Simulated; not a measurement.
# LaRh2Ge, r2SCAN: a self-consistent calculation at fixed positions

Program: an electronic-structure code (development build), plane waves with its own PAW datasets. The cell is a known structure type with other elements put in, then strained and with its atoms displaced. It was generated, and needn't be a real material.

## Input

Lengths are in Å, energies in eV and positions fractional. Keys for the starting density, mixing and convergence are left out.

```yaml
crystal:
  lattice:
    - [4.173575, 0.014595, -0.006422]
    - [-2.074148, 3.635847, 0.014731]
    - [-2.090585, 1.223672, 5.214291]
  atoms:
    - { symbol: La, position: [0.009258, 0.029065, 0.993115] }
    - { symbol: Rh, position: [0.219062, 0.808581, 0.600081] }
    - { symbol: Rh, position: [0.78824, 0.190192, 0.385048] }
    - { symbol: Ge, position: [0.52003, 0.518657, 0.498093] }
kpoints:
  mp_grid: { grid: [5, 5, 4], shift: [0.0, 0.0, 0.5] }
magnetization:
  spin_polarized: false
scf:
  occupations: { method: fermi_dirac }
  lower_state_search: "off"
hamiltonian:
  pseudopotentials: { kind: paw }
  xc: r2scan
basis:
  ecutwfc: 500
```

## Result

- Free energy: -23401.2052 eV per cell, -5850.3013 eV per atom (its zero depends on the PAW datasets)
- Energy extrapolated to zero smearing: -23401.1778 eV per cell
- Valence electrons: 59
- k-points at the start of the run: 50
- Spin: not polarised

Electrons near each atom are the smooth valence density's integral over a sphere (radii in Å: La 1.40, Rh 1.40, Ge 1.40). The spheres may overlap, only waves up to 11 Å⁻¹ are summed, and the values aren't ionic charges.

| Atom | Electrons |
|---|---|
| La 1 | 8.17 |
| Rh 2 | 16.58 |
| Rh 3 | 16.57 |
| Ge 4 | 13.47 |

Long-wave Fourier components of the smooth valence density, as its integral over the cell times exp(-iG·r), in electrons:

| h k l | d, Å | Re | Im |
|---|---|---|---|
| 0 0 1 | 5.207 | -27.2 | -0.88 |
| 0 1 0 | 3.543 | 3.40 | 0.34 |
| 1 0 0 | 3.538 | -0.15 | 0.91 |
| 1 -1 -1 | 3.522 | 1.82 | 0.09 |
| 0 1 1 | 3.310 | -5.36 | -2.76 |
| 1 0 -1 | 3.293 | -3.33 | -0.63 |
| 1 -1 0 | 3.270 | -4.48 | 1.00 |
| 1 0 1 | 2.660 | 20.6 | -0.85 |
| 1 -1 -2 | 2.659 | 19.1 | -1.01 |
| 0 1 -1 | 2.655 | 17.7 | -2.09 |
| 0 0 2 | 2.604 | 15.8 | 0.84 |
| 0 1 2 | 2.379 | 10.7 | 2.19 |
| 1 0 -2 | 2.368 | 10.9 | -1.05 |
| 1 -1 1 | 2.356 | 10.7 | 0.69 |

This state isn't known to be the ground state.
